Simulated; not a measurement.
# Si4O2N4, r2SCAN: a self-consistent calculation at fixed positions

Program: an electronic-structure code (development build), plane waves with its own PAW datasets. The cell is a known structure type with other elements put in, at an estimated volume, with no exact symmetry. It was generated, and needn't be a real material.

## Input

Lengths are in Å, energies in eV and positions fractional. Keys for the starting density, mixing and convergence are left out.

```yaml
crystal:
  lattice:
    - [4.53947249, 2.80049553, 0.20334635]
    - [4.60919344, -2.91306718, 0.14599145]
    - [-0.19099553, -0.05062973, -4.94336405]
  atoms:
    - { symbol: Si, position: [0.331345, 0.024489, 0.733898] }
    - { symbol: Si, position: [0.657548, 0.982338, 0.22961] }
    - { symbol: Si, position: [0.973872, 0.672936, 0.728938] }
    - { symbol: Si, position: [0.02401, 0.332763, 0.228232] }
    - { symbol: O, position: [0.223822, 0.77688, 0.779204] }
    - { symbol: O, position: [0.799419, 0.221149, 0.276697] }
    - { symbol: "N", position: [0.332185, 0.092768, 0.374818] }
    - { symbol: "N", position: [0.662344, 0.897814, 0.872211] }
    - { symbol: "N", position: [0.917096, 0.656295, 0.368365] }
    - { symbol: "N", position: [0.098556, 0.346197, 0.875693] }
kpoints:
  mp_grid: { grid: [4, 4, 4], shift: [0.5, 0.5, 0.5] }
magnetization:
  spin_polarized: false
scf:
  occupations: { method: fermi_dirac }
  lower_state_search: "off"
hamiltonian:
  pseudopotentials: { kind: paw }
  xc: r2scan
basis:
  ecutwfc: 500
```

## Result

- Free energy: -5244.3855 eV per cell, -524.4385 eV per atom (its zero depends on the PAW datasets)
- Energy extrapolated to zero smearing: -5244.3855 eV per cell
- Valence electrons: 48
- k-points at the start of the run: 32
- Spin: not polarised

Electrons near each atom are the smooth valence density's integral over a sphere (radii in Å: Si 1.40, O 0.95, N 1.02). The spheres may overlap, only waves up to 11 Å⁻¹ are summed, and the values aren't ionic charges.

| Atom | Electrons |
|---|---|
| Si 1 | 5.39 |
| Si 2 | 4.94 |
| Si 3 | 5.52 |
| Si 4 | 5.94 |
| O 5 | 5.91 |
| O 6 | 5.92 |
| N 7 | 5.27 |
| N 8 | 5.34 |
| N 9 | 5.26 |
| N 10 | 5.22 |

Long-wave Fourier components of the smooth valence density, as the integral over the cell of the density times exp(-iG·r), in electrons:

| h k l | d, Å | Re | Im |
|---|---|---|---|
| 0 0 1 | 4.932 | 0.25 | -0.11 |
| 0 1 0 | 4.898 | 6.32 | 0.22 |
| 1 0 0 | 4.786 | 7.49 | -0.71 |
| 1 1 0 | 4.563 | -10.2 | -0.67 |
| 1 0 -1 | 3.540 | -9.64 | 1.39 |
| 0 1 -1 | 3.516 | 9.78 | 0.07 |
| 1 1 -1 | 3.486 | 0.50 | 0.29 |
| 0 1 1 | 3.437 | -9.96 | 0.04 |
| 1 0 1 | 3.338 | 8.73 | -0.69 |
| 1 1 1 | 3.228 | -0.95 | 0.09 |
| 1 -1 0 | 2.856 | -8.79 | 0.60 |
| 1 2 0 | 2.714 | -5.65 | -0.62 |
| 2 1 0 | 2.657 | -4.26 | 0.32 |
| 1 -1 -1 | 2.495 | 3.88 | 8.16 |

This state isn't known to be the ground state.
